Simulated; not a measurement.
# Y3Pd3Cd3, PBE: a self-consistent calculation at fixed positions

Program: an electronic-structure code (development build), plane waves with its own PAW datasets. The cell is a known structure type with other elements put in, then strained and with its atoms displaced. It was generated, and needn't be a real material.

## Input

Lengths are in Å, energies in eV and positions fractional. Keys for the starting density, mixing and convergence are left out.

```yaml
crystal:
  lattice:
    - [3.682239, 6.463729, -0.059992]
    - [-3.777744, 6.518869, 0.02565]
    - [-0.044253, -0.010245, 3.825263]
  atoms:
    - { symbol: "Y", position: [0.582429, 0.424903, 0.993966] }
    - { symbol: "Y", position: [0.410813, 0.006814, 0.990041] }
    - { symbol: "Y", position: [0.003399, 0.578209, 0.969506] }
    - { symbol: Pd, position: [0.984721, 0.009953, 0.996344] }
    - { symbol: Pd, position: [0.684406, 0.641834, 0.525734] }
    - { symbol: Pd, position: [0.307104, 0.340363, 0.515259] }
    - { symbol: Cd, position: [0.262471, 0.728631, 0.508737] }
    - { symbol: Cd, position: [0.738218, 0.995496, 0.525544] }
    - { symbol: Cd, position: [0.997753, 0.242362, 0.521985] }
kpoints:
  mp_grid: { grid: [3, 3, 5], shift: [0.0, 0.5, 0.0] }
magnetization:
  spin_polarized: false
scf:
  occupations: { method: fermi_dirac }
  lower_state_search: "off"
hamiltonian:
  pseudopotentials: { kind: paw }
  xc: pbe
basis:
  ecutwfc: 420
```

## Result

- Free energy: -57233.4660 eV per cell, -6359.2740 eV per atom (its zero depends on the PAW datasets)
- Energy extrapolated to zero smearing: -57233.3673 eV per cell
- Valence electrons: 147
- k-points at the start of the run: 23
- Spin: not polarised

Electrons near each atom are the smooth valence density's integral over a sphere (radii in Å: Y 1.40, Pd 1.40, Cd 1.40). The spheres may overlap, only waves up to 11 Å⁻¹ are summed, and the values aren't ionic charges.

| Atom | Electrons |
|---|---|
| Y 1 | 8.92 |
| Y 2 | 8.87 |
| Y 3 | 8.96 |
| Pd 4 | 17.44 |
| Pd 5 | 17.44 |
| Pd 6 | 17.45 |
| Cd 7 | 18.92 |
| Cd 8 | 18.93 |
| Cd 9 | 19.01 |

Long-wave Fourier components of the smooth valence density, as its integral over the cell times exp(-iG·r), in electrons:

| h k l | d, Å | Re | Im |
|---|---|---|---|
| 0 1 0 | 6.508 | 6.83 | -1.95 |
| 1 1 0 | 6.491 | 9.68 | -0.39 |
| 1 0 0 | 6.426 | 12.9 | 0.97 |
| 0 0 1 | 3.825 | -39.6 | 11.3 |
| 1 2 0 | 3.767 | 11.9 | 20.7 |
| 1 -1 0 | 3.729 | 16.8 | 23.1 |
| 2 1 0 | 3.719 | 17.5 | -16.0 |
| 0 1 1 | 3.323 | 9.95 | -0.67 |
| 1 0 -1 | 3.320 | 7.81 | -0.20 |
| 1 1 -1 | 3.303 | 7.75 | 2.16 |
| 1 1 1 | 3.287 | 7.97 | -1.36 |
| 0 1 -1 | 3.273 | 9.50 | -0.31 |
| 0 2 0 | 3.254 | 3.12 | -7.40 |
| 1 0 1 | 3.254 | 3.40 | 2.56 |

This state isn't known to be the ground state.
